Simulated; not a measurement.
# Tm8S4O7, PBE +U: a self-consistent calculation at fixed positions

Program: an electronic-structure code (development build), plane waves with its own PAW datasets. The cell is a crystal's, with a point defect. It was generated, and needn't be a real material.

## Input

Lengths are in Å, energies in eV and positions fractional. Keys for the starting density, mixing and convergence are left out.

```yaml
crystal:
  lattice:
    - [5.646935, 3.26816, 0.008156]
    - [-3.768174, 6.54247, 0.033132]
    - [3.758174, 0.027604, 6.662206]
  atoms:
    - { symbol: Tm, position: [0.006497, 0.333565, 0.317935], spin: 2.0 }
    - { symbol: Tm, position: [0.025716, 0.848237, 0.283297], spin: -2.0 }
    - { symbol: Tm, position: [0.498446, 0.099589, 0.298669], spin: -2.0 }
    - { symbol: Tm, position: [0.520366, 0.566655, 0.321476], spin: 2.0 }
    - { symbol: Tm, position: [0.433146, 0.419559, 0.725303], spin: -2.0 }
    - { symbol: Tm, position: [0.469354, 0.931571, 0.719031], spin: 2.0 }
    - { symbol: Tm, position: [0.98769, 0.177889, 0.729404], spin: -2.0 }
    - { symbol: Tm, position: [0.987218, 0.699936, 0.716148], spin: 2.0 }
    - { symbol: S, position: [0.00696, 0.005364, 0.011241] }
    - { symbol: S, position: [0.043433, 0.505647, 0.96128] }
    - { symbol: S, position: [0.477454, 0.258481, 0.003021] }
    - { symbol: S, position: [0.505824, 0.759657, 0.981982] }
    - { symbol: O, position: [0.343898, 0.648314, 0.634654] }
    - { symbol: O, position: [0.864741, 0.395741, 0.628234] }
    - { symbol: O, position: [0.787226, 0.916825, 0.686931] }
    - { symbol: O, position: [0.139095, 0.097299, 0.382884] }
    - { symbol: O, position: [0.133063, 0.58196, 0.377819] }
    - { symbol: O, position: [0.674509, 0.351015, 0.37067] }
    - { symbol: O, position: [0.667793, 0.845839, 0.350004] }
kpoints:
  mp_grid: { grid: [3, 3, 3], shift: [0.0, 0.5, 0.5] }
magnetization:
  spin_polarized: true
scf:
  occupations: { method: fermi_dirac }
hamiltonian:
  pseudopotentials: { kind: paw }
  xc: pbe
  hubbard:
    sites: [{ species: Tm, l: f, u_eff: 4.63 }]
    projectors: all-electron-ortho-atomic
basis:
  ecutwfc: 420
```

## Result

- Free energy: -110898.4058 eV per cell, -5836.7582 eV per atom (its zero depends on the PAW datasets)
- Energy extrapolated to zero smearing: -110898.2733 eV per cell
- Valence electrons: 250
- k-points at the start of the run: 14
- Spin: collinear

Electrons near each atom are the smooth valence density's integral over a sphere (radii in Å: Tm 1.40, S 1.32, O 0.95). The spheres may overlap, only waves up to 11 Å⁻¹ are summed, and the values aren't ionic charges. The spin moments are the program's own, from other spheres that don't overlap.

| Atom | Electrons | Spin moment, μB |
|---|---|---|
| Tm 1 | 21.24 | 1.93 |
| Tm 2 | 20.88 | -1.82 |
| Tm 3 | 20.87 | -1.62 |
| Tm 4 | 20.96 | 1.82 |
| Tm 5 | 20.95 | -1.75 |
| Tm 6 | 21.00 | 1.85 |
| Tm 7 | 20.81 | -1.69 |
| Tm 8 | 20.89 | 1.91 |
| S 9 | 5.44 | 0.01 |
| S 10 | 5.51 | 0.00 |
| S 11 | 5.38 | 0.02 |
| S 12 | 5.36 | 0.03 |
| O 13 | 5.82 | 0.00 |
| O 14 | 5.70 | 0.00 |
| O 15 | 5.75 | 0.01 |
| O 16 | 5.78 | 0.01 |
| O 17 | 5.71 | 0.01 |
| O 18 | 5.81 | 0.01 |
| O 19 | 5.67 | 0.01 |

Long-wave Fourier components of the smooth valence density, as its integral over the cell times exp(-iG·r), in electrons:

| h k l | d, Å | Re | Im |
|---|---|---|---|
| 0 1 0 | 7.281 | -0.62 | -1.50 |
| 0 0 1 | 6.666 | -47.3 | 2.56 |
| 1 0 1 | 5.866 | 3.15 | -0.35 |
| 1 0 0 | 5.855 | 5.68 | -6.18 |
| 0 1 -1 | 5.730 | 15.4 | 1.73 |
| 1 1 0 | 4.852 | 4.23 | 4.40 |
| 1 -1 1 | 4.846 | -12.6 | -6.32 |
| 0 1 1 | 4.374 | 1.36 | 0.40 |
| 1 1 1 | 4.333 | -8.25 | 3.03 |
| 1 -1 0 | 4.319 | 2.75 | 5.48 |
| 1 0 2 | 3.677 | -3.44 | -0.21 |
| 1 0 -1 | 3.669 | -4.75 | -4.31 |
| 0 2 0 | 3.640 | 1.99 | 11.2 |
| 0 2 -1 | 3.624 | 1.16 | 3.28 |

This state isn't known to be the ground state. An open f shell has many self-consistent states, and a run often ends in a higher one.
